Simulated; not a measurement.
# Sb2Se2I2, PBE: a self-consistent calculation at fixed positions

Program: an electronic-structure code (development build), plane waves with its own PAW datasets. The cell is a known structure type with other elements put in, at an estimated volume. It was generated, and needn't be a real material.

## Input

Lengths are in Å, energies in eV and positions fractional. Keys for the starting density, mixing and convergence are left out.

```yaml
crystal:
  lattice:
    - [7.371904, 0.0, 0.0]
    - [0.398414, 5.809002, 3.82856]
    - [-1.147329, -0.98914, 3.82856]
  atoms:
    - { symbol: Sb, position: [0.75337, 0.51507, 0.61913] }
    - { symbol: Sb, position: [0.24663, 0.48493, 0.38087] }
    - { symbol: Se, position: [0.09445, 0.25352, 0.92048] }
    - { symbol: Se, position: [0.90555, 0.74648, 0.07952] }
    - { symbol: I, position: [0.63647, 0.20036, 0.21804] }
    - { symbol: I, position: [0.36353, 0.79964, 0.78196] }
kpoints:
  mp_grid: { grid: [3, 3, 5], shift: [0.0, 0.0, 0.5] }
magnetization:
  spin_polarized: false
scf:
  occupations: { method: fermi_dirac }
  lower_state_search: "off"
hamiltonian:
  pseudopotentials: { kind: paw }
  xc: pbe
basis:
  ecutwfc: 420
```

## Result

- Free energy: -38934.6697 eV per cell, -6489.1116 eV per atom (its zero depends on the PAW datasets)
- Energy extrapolated to zero smearing: -38934.6695 eV per cell
- Valence electrons: 96
- k-points at the start of the run: 23
- Spin: not polarised

Electrons near each atom are the smooth valence density's integral over a sphere (radii in Å: Sb 1.40, Se 1.40, I 1.40). The spheres may overlap, only waves up to 11 Å⁻¹ are summed, and the values aren't ionic charges.

| Atom | Electrons |
|---|---|
| Sb 1 | 12.82 |
| Sb 2 | 12.82 |
| Se 3 | 14.85 |
| Se 4 | 14.85 |
| I 5 | 15.06 |
| I 6 | 15.06 |

Long-wave Fourier components of the smooth valence density, as the integral over the cell of the density times exp(-iG·r), in electrons:

| h k l | d, Å | Re | Im |
|---|---|---|---|
| 1 0 0 | 6.998 | 5.08 | 0.00 |
| 0 1 0 | 6.582 | -17.3 | 0.00 |
| 1 1 0 | 5.205 | -4.18 | 0.00 |
| 1 -1 0 | 4.468 | -8.21 | 0.00 |
| 1 0 -1 | 3.829 | 4.13 | 0.00 |
| 0 1 1 | 3.829 | 4.14 | 0.00 |
| 0 0 1 | 3.741 | 11.3 | 0.00 |
| 1 -1 -1 | 3.738 | 11.3 | 0.00 |
| 2 0 0 | 3.499 | -13.9 | 0.00 |
| 2 1 0 | 3.304 | -24.4 | 0.00 |
| 0 2 0 | 3.291 | -22.1 | 0.00 |
| 1 2 0 | 3.169 | 6.49 | 0.00 |
| 1 1 1 | 3.076 | 30.5 | 0.00 |
| 2 0 -1 | 3.074 | 30.4 | 0.00 |

This state isn't known to be the ground state.
